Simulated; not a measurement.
# TeSe, r2SCAN: a self-consistent calculation at fixed positions

Program: an electronic-structure code (development build), plane waves with its own PAW datasets. The system is an isolated atom, molecule or cluster in a periodic box.

## Input

Lengths are in Å, energies in eV and positions fractional. Keys for the starting density, mixing and convergence are left out.

```yaml
crystal:
  lattice:
    - [10.946092, 0.0, 0.0]
    - [0.0, 8.992719, 0.0]
    - [0.0, 0.0, 11.51466]
  atoms:
    - { symbol: Te, position: [0.643666, 0.953517, 0.208149] }
    - { symbol: Se, position: [0.445346, 0.911055, 0.110121] }
kpoints:
  mp_grid: { grid: [1, 1, 1], shift: [0.0, 0.0, 0.0] }
magnetization:
  spin_polarized: false
scf:
  occupations: { method: fermi_dirac }
  lower_state_search: "off"
hamiltonian:
  pseudopotentials: { kind: paw }
  xc: r2scan
basis:
  ecutwfc: 500
```

## Result

- Free energy: -12471.1016 eV per cell, -6235.5508 eV per atom (its zero depends on the PAW datasets)
- Energy extrapolated to zero smearing: -12470.9630 eV per cell
- Valence electrons: 32
- k-points at the start of the run: 1
- Spin: not polarised

Electrons near each atom are the smooth valence density's integral over a sphere (radii in Å: Te 1.40, Se 1.40). The spheres may overlap, only waves up to 11 Å⁻¹ are summed, and the values aren't ionic charges.

| Atom | Electrons |
|---|---|
| Te 1 | 13.94 |
| Se 2 | 14.77 |

Long-wave Fourier components of the smooth valence density, as its integral over the cell times exp(-iG·r), in electrons:

| h k l | d, Å | Re | Im |
|---|---|---|---|
| 0 0 1 | 11.515 | 15.9 | -24.6 |
| 1 0 0 | 10.946 | -24.0 | 6.69 |
| 0 1 0 | 8.993 | 27.1 | 12.3 |
| 1 0 1 | 7.933 | -5.48 | 16.9 |
| 1 0 -1 | 7.933 | -21.0 | -18.6 |
| 0 1 1 | 7.087 | 22.1 | -14.0 |
| 0 1 -1 | 7.087 | 4.23 | 28.2 |
| 1 1 0 | 6.949 | -20.8 | -3.46 |
| 1 -1 0 | 6.949 | -19.6 | 16.3 |
| 1 1 1 | 5.949 | -9.42 | 9.86 |
| 1 1 -1 | 5.949 | -10.1 | -23.0 |
| 1 -1 1 | 5.949 | 2.10 | 19.4 |
| 1 -1 -1 | 5.949 | -26.1 | -8.07 |
| 0 0 2 | 5.757 | -8.99 | -20.7 |

This state isn't known to be the ground state.
